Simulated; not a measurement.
# Se12Tl12B4, r2SCAN: a self-consistent calculation at fixed positions

Program: an electronic-structure code (development build), plane waves with its own PAW datasets. The cell is a crystal's, with a point defect. It was generated, and needn't be a real material. It carries a charge of -1 e.

## Input

Lengths are in Å, energies in eV and positions fractional. Keys for the starting density, mixing and convergence are left out.

```yaml
crystal:
  lattice:
    - [6.072314, -0.019802, -6.463462]
    - [-0.012232, 10.139259, 0.017823]
    - [4.734592, 0.006364, 6.810981]
  atoms:
    - { symbol: Se, position: [0.121526, 0.243779, 0.576963] }
    - { symbol: Se, position: [0.640325, 0.233641, 0.085548] }
    - { symbol: Se, position: [0.376941, 0.751077, 0.920356] }
    - { symbol: Se, position: [0.876727, 0.771999, 0.411721] }
    - { symbol: Tl, position: [0.054744, 0.084286, 0.21417] }
    - { symbol: Se, position: [0.550891, 0.07967, 0.72644] }
    - { symbol: Se, position: [0.464005, 0.564074, 0.30006] }
    - { symbol: Se, position: [0.958486, 0.59387, 0.800501] }
    - { symbol: Se, position: [0.459147, 0.909157, 0.30112] }
    - { symbol: Se, position: [0.958192, 0.91724, 0.798889] }
    - { symbol: Se, position: [0.070475, 0.412852, 0.202539] }
    - { symbol: Se, position: [0.551944, 0.416335, 0.689716] }
    - { symbol: Tl, position: [0.197806, 0.563205, 0.525158] }
    - { symbol: Se, position: [0.695605, 0.540104, 0.036295] }
    - { symbol: Tl, position: [0.309459, 0.040287, 0.966027] }
    - { symbol: Tl, position: [0.826641, 0.054638, 0.473373] }
    - { symbol: Tl, position: [0.31375, 0.427971, 0.975915] }
    - { symbol: Tl, position: [0.812215, 0.423083, 0.468887] }
    - { symbol: Tl, position: [0.20431, 0.957085, 0.500366] }
    - { symbol: Tl, position: [0.691649, 0.954161, 0.008545] }
    - { symbol: Tl, position: [0.411617, 0.257497, 0.387193] }
    - { symbol: Tl, position: [0.913379, 0.251643, 0.895627] }
    - { symbol: Tl, position: [0.094193, 0.763817, 0.089915] }
    - { symbol: Tl, position: [0.584772, 0.753778, 0.586689] }
    - { symbol: B, position: [0.080883, 0.234131, 0.321913] }
    - { symbol: B, position: [0.601974, 0.260689, 0.833883] }
    - { symbol: B, position: [0.439573, 0.756206, 0.173246] }
    - { symbol: B, position: [0.925822, 0.760374, 0.695647] }
kpoints:
  mp_grid: { grid: [2, 2, 3], shift: [0.5, 0.0, 0.5] }
magnetization:
  spin_polarized: false
scf:
  occupations: { method: fermi_dirac }
  lower_state_search: "off"
hamiltonian:
  pseudopotentials: { kind: paw }
  xc: r2scan
total_charge: -1
basis:
  ecutwfc: 500
```

## Result

- Free energy: -203858.1438 eV per cell, -7280.6480 eV per atom (its zero depends on the PAW datasets)
- Energy extrapolated to zero smearing: -203857.9474 eV per cell
- Valence electrons: 361
- k-points at the start of the run: 6
- Spin: not polarised

Electrons near each atom are the smooth valence density's integral over a sphere (radii in Å: Se 1.40, Tl 1.40, B 1.15). The spheres may overlap, only waves up to 11 Å⁻¹ are summed, and the values aren't ionic charges.

| Atom | Electrons |
|---|---|
| Se 1 | 15.08 |
| Se 2 | 15.06 |
| Se 3 | 15.05 |
| Se 4 | 14.95 |
| Tl 5 | 11.83 |
| Se 6 | 15.14 |
| Se 7 | 15.01 |
| Se 8 | 15.19 |
| Se 9 | 15.29 |
| Se 10 | 15.36 |
| Se 11 | 15.06 |
| Se 12 | 15.09 |
| Tl 13 | 11.17 |
| Se 14 | 14.71 |
| Tl 15 | 11.22 |
| Tl 16 | 11.24 |
| Tl 17 | 11.18 |
| Tl 18 | 11.17 |
| Tl 19 | 11.25 |
| Tl 20 | 11.27 |
| Tl 21 | 11.21 |
| Tl 22 | 11.22 |
| Tl 23 | 11.24 |
| Tl 24 | 11.23 |
| B 25 | 3.37 |
| B 26 | 2.81 |
| B 27 | 2.82 |
| B 28 | 3.09 |

Long-wave Fourier components of the smooth valence density, as the integral over the cell of the density times exp(-iG·r), in electrons:

| h k l | d, Å | Re | Im |
|---|---|---|---|
| 0 1 0 | 10.139 | 0.99 | -1.56 |
| 1 0 0 | 8.675 | -4.02 | 3.19 |
| 0 0 1 | 8.114 | 3.09 | -1.17 |
| 1 0 -1 | 6.655 | 6.14 | 0.03 |
| 1 -1 0 | 6.605 | 1.39 | -0.84 |
| 1 1 0 | 6.578 | 5.04 | -0.71 |
| 0 1 1 | 6.337 | -3.63 | 7.42 |
| 0 1 -1 | 6.333 | -1.19 | -3.08 |
| 1 -1 -1 | 5.573 | -47.6 | -2.33 |
| 1 1 -1 | 5.554 | 36.7 | 1.36 |
| 1 0 1 | 5.394 | -25.7 | 9.46 |
| 0 2 0 | 5.070 | 14.8 | 11.0 |
| 1 -1 1 | 4.766 | -11.2 | -10.6 |
| 1 1 1 | 4.758 | -1.37 | 2.46 |

This state isn't known to be the ground state.
